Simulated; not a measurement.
# InO4H4, a composed functional: a self-consistent calculation at fixed positions

Program: an electronic-structure code (development build), plane waves with its own PAW datasets. The system is an isolated atom, molecule or cluster in a periodic box.

## Input

Lengths are in Å, energies in eV and positions fractional. Keys for the starting density, mixing and convergence are left out.

```yaml
crystal:
  lattice:
    - [12.472491, 0.0, 0.0]
    - [0.0, 12.472491, 0.0]
    - [0.0, 0.0, 12.472491]
  atoms:
    - { symbol: In, position: [0.5, 0.5, 0.5], spin: 1.0 }
    - { symbol: O, position: [0.651430756, 0.5, 0.5] }
    - { symbol: H, position: [0.6843031, 0.5, 0.570555273] }
    - { symbol: O, position: [0.5, 0.651430756, 0.5] }
    - { symbol: H, position: [0.5, 0.6843031, 0.570555273] }
    - { symbol: O, position: [0.348569244, 0.5, 0.5] }
    - { symbol: H, position: [0.3156969, 0.5, 0.570555273] }
    - { symbol: O, position: [0.5, 0.348569244, 0.5] }
    - { symbol: H, position: [0.5, 0.3156969, 0.570555273] }
kpoints:
  mp_grid: { grid: [1, 1, 1], shift: [0.0, 0.0, 0.0] }
magnetization:
  spin_polarized: true
scf:
  occupations: { method: fermi_dirac }
hamiltonian:
  pseudopotentials: { kind: paw }
  xc:
    exchange: { pbe: { weight: 1.0, kappa: 1.066, mu: 0.1321 } }
    correlation: lyp
basis:
  ecutwfc: 420
```

## Result

- Free energy: -7823.7677 eV per cell, -869.3075 eV per atom (its zero depends on the PAW datasets)
- Energy extrapolated to zero smearing: -7823.6994 eV per cell
- Valence electrons: 41
- k-points at the start of the run: 1
- Spin: collinear
- Total spin moment of the cell: about 0.9 μB

Electrons near each atom are the smooth valence density's integral over a sphere (radii in Å: In 1.40, O 0.95, H 0.66). The spheres may overlap, only waves up to 11 Å⁻¹ are summed, and the values aren't ionic charges. The spin moments are the program's own, from other spheres that don't overlap.

| Atom | Electrons | Spin moment, μB |
|---|---|---|
| In 1 | 12.59 | 0.06 |
| O 2 | 5.81 | 0.08 |
| H 3 | 1.04 | 0.00 |
| O 4 | 5.81 | 0.08 |
| H 5 | 1.04 | 0.00 |
| O 6 | 5.81 | 0.08 |
| H 7 | 1.04 | 0.00 |
| O 8 | 5.81 | 0.08 |
| H 9 | 1.04 | 0.00 |

Long-wave Fourier components of the smooth valence density, as its integral over the cell times exp(-iG·r), in electrons:

| h k l | d, Å | Re | Im |
|---|---|---|---|
| 0 0 1 | 12.473 | -39.8 | 1.24 |
| 0 1 0 | 12.473 | -33.7 | 0.00 |
| 1 0 0 | 12.473 | -33.7 | 0.00 |
| 0 1 1 | 8.819 | 32.7 | -0.90 |
| 0 1 -1 | 8.819 | 32.7 | 0.90 |
| 1 0 1 | 8.819 | 32.7 | -0.90 |
| 1 0 -1 | 8.819 | 32.7 | 0.90 |
| 1 1 0 | 8.819 | 26.8 | 0.00 |
| 1 -1 0 | 8.819 | 26.8 | 0.00 |
| 1 1 1 | 7.201 | -26.0 | 0.57 |
| 1 1 -1 | 7.201 | -26.0 | -0.57 |
| 1 -1 1 | 7.201 | -26.0 | 0.57 |
| 1 -1 -1 | 7.201 | -26.0 | -0.57 |
| 0 0 2 | 6.236 | 36.3 | -2.10 |

This state isn't known to be the ground state.
